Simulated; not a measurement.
# Bi3Y3Al3, PBE: a self-consistent calculation at fixed positions

Program: an electronic-structure code (development build), plane waves with its own PAW datasets. The cell is a known structure type with other elements put in, at an estimated volume. It was generated, and needn't be a real material.

## Input

Lengths are in Å, energies in eV and positions fractional. Keys for the starting density, mixing and convergence are left out.

```yaml
crystal:
  lattice:
    - [3.835604, 6.64346, 0.0]
    - [-3.835604, 6.64346, 0.0]
    - [0.0, 0.0, 4.700339]
  atoms:
    - { symbol: Bi, position: [0.3333, 0.3334, 0.5] }
    - { symbol: Bi, position: [0.6667, 0.6666, 0.5] }
    - { symbol: "Y", position: [0.5712, 0.4288, 0.0] }
    - { symbol: "Y", position: [0.4288, 0.0, 0.0] }
    - { symbol: "Y", position: [0.0, 0.5712, 0.0] }
    - { symbol: Bi, position: [0.0, 0.0, 0.0] }
    - { symbol: Al, position: [0.2442, 0.7558, 0.5] }
    - { symbol: Al, position: [0.7558, 0.0, 0.5] }
    - { symbol: Al, position: [0.0, 0.2442, 0.5] }
kpoints:
  mp_grid: { grid: [3, 3, 4], shift: [0.0, 0.0, 0.5] }
magnetization:
  spin_polarized: false
scf:
  occupations: { method: gaussian, width: 0.2179 }
  lower_state_search: "off"
hamiltonian:
  pseudopotentials: { kind: paw }
  xc: pbe
basis:
  ecutwfc: 420
```

## Result

- Free energy: -50350.0385 eV per cell, -5594.4487 eV per atom (its zero depends on the PAW datasets)
- Energy extrapolated to zero smearing: -50349.9362 eV per cell
- Valence electrons: 87
- k-points at the start of the run: 8
- Spin: not polarised

Electrons near each atom are the smooth valence density's integral over a sphere (radii in Å: Bi 1.40, Y 1.40, Al 1.40). The spheres may overlap, only waves up to 11 Å⁻¹ are summed, and the values aren't ionic charges.

| Atom | Electrons |
|---|---|
| Bi 1 | 13.00 |
| Bi 2 | 13.00 |
| Y 3 | 8.81 |
| Y 4 | 8.81 |
| Y 5 | 8.81 |
| Bi 6 | 12.92 |
| Al 7 | 1.89 |
| Al 8 | 1.89 |
| Al 9 | 1.89 |

Long-wave Fourier components of the smooth valence density, as its integral over the cell times exp(-iG·r), in electrons:

| h k l | d, Å | Re | Im |
|---|---|---|---|
| 0 1 0 | 6.644 | -5.00 | 0.00 |
| 1 0 0 | 6.644 | -4.99 | 0.00 |
| 1 1 0 | 6.644 | -4.99 | 0.00 |
| 0 0 1 | 4.700 | 7.23 | 0.00 |
| 0 1 1 | 3.837 | 13.3 | 0.00 |
| 0 1 -1 | 3.837 | 13.3 | 0.00 |
| 1 0 1 | 3.837 | 13.3 | 0.00 |
| 1 0 -1 | 3.837 | 13.3 | 0.00 |
| 1 1 1 | 3.837 | 13.3 | 0.00 |
| 1 1 -1 | 3.837 | 13.3 | 0.00 |
| 1 2 0 | 3.836 | 20.8 | -8.81 |
| 1 -1 0 | 3.836 | 20.8 | -8.81 |
| 2 1 0 | 3.836 | 20.8 | 8.81 |
| 0 2 0 | 3.322 | 12.3 | 0.00 |

This state isn't known to be the ground state.
